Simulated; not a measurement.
# Sr2Ag6As5, r2SCAN: a self-consistent calculation at fixed positions

Program: an electronic-structure code (development build), plane waves with its own PAW datasets. The cell is a known structure type with other elements put in, at an estimated volume. It was generated, and needn't be a real material.

## Input

Lengths are in Å, energies in eV and positions fractional. Keys for the starting density, mixing and convergence are left out.

```yaml
crystal:
  lattice:
    - [0.0, 4.468994, 0.0]
    - [4.468994, 0.0, 0.0]
    - [2.234497, 2.234497, -13.381251]
  atoms:
    - { symbol: Sr, position: [0.35112, 0.35112, 0.29776] }
    - { symbol: Sr, position: [0.64888, 0.64888, 0.70224] }
    - { symbol: Ag, position: [0.05213, 0.55213, 0.89574] }
    - { symbol: Ag, position: [0.55213, 0.05213, 0.89574] }
    - { symbol: Ag, position: [0.94787, 0.44787, 0.10426] }
    - { symbol: Ag, position: [0.44787, 0.94787, 0.10426] }
    - { symbol: Ag, position: [0.75, 0.25, 0.5] }
    - { symbol: Ag, position: [0.25, 0.75, 0.5] }
    - { symbol: As, position: [0.5, 0.5, 0.0] }
    - { symbol: As, position: [0.10411, 0.10411, 0.79178] }
    - { symbol: As, position: [0.89589, 0.89589, 0.20822] }
    - { symbol: As, position: [0.19803, 0.19803, 0.60394] }
    - { symbol: As, position: [0.80197, 0.80197, 0.39606] }
kpoints:
  mp_grid: { grid: [4, 4, 2], shift: [0.0, 0.0, 0.5] }
magnetization:
  spin_polarized: false
scf:
  occupations: { method: fermi_dirac }
  lower_state_search: "off"
hamiltonian:
  pseudopotentials: { kind: paw }
  xc: r2scan
basis:
  ecutwfc: 500
```

## Result

- Free energy: -77061.3830 eV per cell, -5927.7987 eV per atom (its zero depends on the PAW datasets)
- Energy extrapolated to zero smearing: -77061.3375 eV per cell
- Valence electrons: 209
- k-points at the start of the run: 10
- Spin: not polarised

Electrons near each atom are the smooth valence density's integral over a sphere (radii in Å: Sr 1.40, Ag 1.40, As 1.40). The spheres may overlap, only waves up to 11 Å⁻¹ are summed, and the values aren't ionic charges.

| Atom | Electrons |
|---|---|
| Sr 1 | 7.99 |
| Sr 2 | 7.99 |
| Ag 3 | 18.21 |
| Ag 4 | 18.21 |
| Ag 5 | 18.21 |
| Ag 6 | 18.21 |
| Ag 7 | 18.19 |
| Ag 8 | 18.19 |
| As 9 | 14.32 |
| As 10 | 14.22 |
| As 11 | 14.22 |
| As 12 | 14.22 |
| As 13 | 14.22 |

Long-wave Fourier components of the smooth valence density, as its integral over the cell times exp(-iG·r), in electrons:

| h k l | d, Å | Re | Im |
|---|---|---|---|
| 0 0 1 | 13.381 | 15.2 | 0.00 |
| 0 0 2 | 6.691 | 36.2 | 0.00 |
| 0 0 3 | 4.460 | -40.7 | 0.00 |
| 0 1 0 | 4.408 | 7.26 | 0.00 |
| 0 1 1 | 4.408 | 7.26 | 0.00 |
| 1 0 0 | 4.408 | 7.26 | 0.00 |
| 1 0 1 | 4.408 | 7.26 | 0.00 |
| 0 1 2 | 3.996 | -28.9 | 0.00 |
| 0 1 -1 | 3.996 | -28.9 | 0.00 |
| 1 0 2 | 3.996 | -28.9 | 0.00 |
| 1 0 -1 | 3.996 | -28.9 | 0.00 |
| 0 1 3 | 3.430 | -10.4 | 0.00 |
| 0 1 -2 | 3.430 | -10.4 | 0.00 |
| 1 0 3 | 3.430 | -10.4 | 0.00 |

This state isn't known to be the ground state.
